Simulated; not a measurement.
# CSc, PBE0: a self-consistent calculation at fixed positions

Program: an electronic-structure code (development build), plane waves with its own PAW datasets. The cell is a known structure type with other elements put in, at an estimated volume. It was generated, and needn't be a real material.

## Input

Lengths are in Å, energies in eV and positions fractional. Keys for the starting density, mixing and convergence are left out.

```yaml
crystal:
  lattice:
    - [0.0, 2.408872, 2.408872]
    - [2.408872, 0.0, 2.408872]
    - [2.408872, 2.408872, 0.0]
  atoms:
    - { symbol: C, position: [0.5, 0.5, 0.5] }
    - { symbol: Sc, position: [0.0, 0.0, 0.0] }
kpoints:
  mp_grid: { grid: [4, 4, 4], shift: [0, 0, 0] }
magnetization:
  spin_polarized: false
scf:
  occupations: { method: gaussian, width: 0.0139 }
hamiltonian:
  pseudopotentials: { kind: paw }
  xc: pbe0
basis:
  ecutwfc: 420
```

## Result

The hybrid ran on the mesh above. Its free energy and density were then corrected to a 6×6×6 mesh, by adding the change that a PBE run showed between the two meshes.

- Free energy: -2387.2096 eV per cell, -1193.6048 eV per atom (its zero depends on the PAW datasets)
- Valence electrons: 15
- k-points at the start of the run: 8
- Spin: not polarised

Electrons near each atom are the smooth valence density's integral over a sphere (radii in Å: C 1.06, Sc 1.40). The spheres may overlap, only waves up to 11 Å⁻¹ are summed, and the values aren't ionic charges.

| Atom | Electrons |
|---|---|
| C 1 | 3.56 |
| Sc 2 | 9.63 |

Long-wave Fourier components of the smooth valence density, as its integral over the cell times exp(-iG·r), in electrons:

| h k l | d, Å | Re | Im |
|---|---|---|---|
| 0 0 1 | 2.781 | 3.70 | 0.00 |
| 0 1 0 | 2.781 | 3.70 | 0.00 |
| 1 0 0 | 2.781 | 3.70 | 0.00 |
| 1 1 1 | 2.781 | 3.70 | 0.00 |
| 0 1 1 | 2.409 | 6.80 | 0.00 |
| 1 0 1 | 2.409 | 6.80 | 0.00 |
| 1 1 0 | 2.409 | 6.80 | 0.00 |
| 1 2 1 | 1.703 | 3.78 | 0.00 |
| 2 1 1 | 1.703 | 3.78 | 0.00 |
| 0 1 -1 | 1.703 | 3.78 | 0.00 |
| 1 0 -1 | 1.703 | 3.78 | 0.00 |
| 1 1 2 | 1.703 | 3.78 | 0.00 |
| 1 -1 0 | 1.703 | 3.78 | 0.00 |
| 0 1 2 | 1.453 | 1.89 | 0.00 |

A later search on this cell and these settings reached a state 19 meV per atom lower, so the state above isn't the ground state.
